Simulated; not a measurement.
# Si2Ir2Y, PBE: a self-consistent calculation at fixed positions

Program: an electronic-structure code (development build), plane waves with its own PAW datasets. The cell is a known structure type with other elements put in, at an estimated volume. It was generated, and needn't be a real material.

## Input

Lengths are in Å, energies in eV and positions fractional. Keys for the starting density, mixing and convergence are left out.

```yaml
crystal:
  lattice:
    - [0.0, 4.092523, 0.0]
    - [4.092523, 0.0, 0.0]
    - [2.046261, 2.046261, -5.034614]
  atoms:
    - { symbol: Si, position: [0.372, 0.372, 0.256] }
    - { symbol: Si, position: [0.628, 0.628, 0.744] }
    - { symbol: Ir, position: [0.75, 0.25, 0.5] }
    - { symbol: Ir, position: [0.25, 0.75, 0.5] }
    - { symbol: "Y", position: [0.0, 0.0, 0.0] }
kpoints:
  mp_grid: { grid: [5, 5, 4], shift: [0.5, 0.5, 0.5] }
magnetization:
  spin_polarized: false
scf:
  occupations: { method: fermi_dirac }
  lower_state_search: "off"
hamiltonian:
  pseudopotentials: { kind: paw }
  xc: pbe
basis:
  ecutwfc: 420
```

## Result

- Free energy: -28996.2735 eV per cell, -5799.2547 eV per atom (its zero depends on the PAW datasets)
- Energy extrapolated to zero smearing: -28996.2449 eV per cell
- Valence electrons: 53
- k-points at the start of the run: 30
- Spin: not polarised

Electrons near each atom are the smooth valence density's integral over a sphere (radii in Å: Si 1.40, Ir 1.40, Y 1.40). The spheres may overlap, only waves up to 11 Å⁻¹ are summed, and the values aren't ionic charges.

| Atom | Electrons |
|---|---|
| Si 1 | 4.03 |
| Si 2 | 4.03 |
| Ir 3 | 16.29 |
| Ir 4 | 16.29 |
| Y 5 | 8.83 |

Long-wave Fourier components of the smooth valence density, as its integral over the cell times exp(-iG·r), in electrons:

| h k l | d, Å | Re | Im |
|---|---|---|---|
| 0 0 1 | 5.035 | -19.9 | 0.00 |
| 0 1 0 | 3.791 | 4.10 | 0.00 |
| 0 1 1 | 3.791 | 4.10 | 0.00 |
| 1 0 0 | 3.791 | 4.10 | 0.00 |
| 1 0 1 | 3.791 | 4.10 | 0.00 |
| 1 1 1 | 2.894 | -12.3 | 0.00 |
| 1 -1 0 | 2.894 | -12.3 | 0.00 |
| 0 1 2 | 2.595 | 5.31 | 0.00 |
| 0 1 -1 | 2.595 | 5.31 | 0.00 |
| 1 0 2 | 2.595 | 5.31 | 0.00 |
| 1 0 -1 | 2.595 | 5.31 | 0.00 |
| 0 0 2 | 2.517 | 19.1 | 0.00 |
| 1 1 0 | 2.509 | 20.2 | 0.00 |
| 1 1 2 | 2.509 | 20.2 | 0.00 |

This state isn't known to be the ground state.
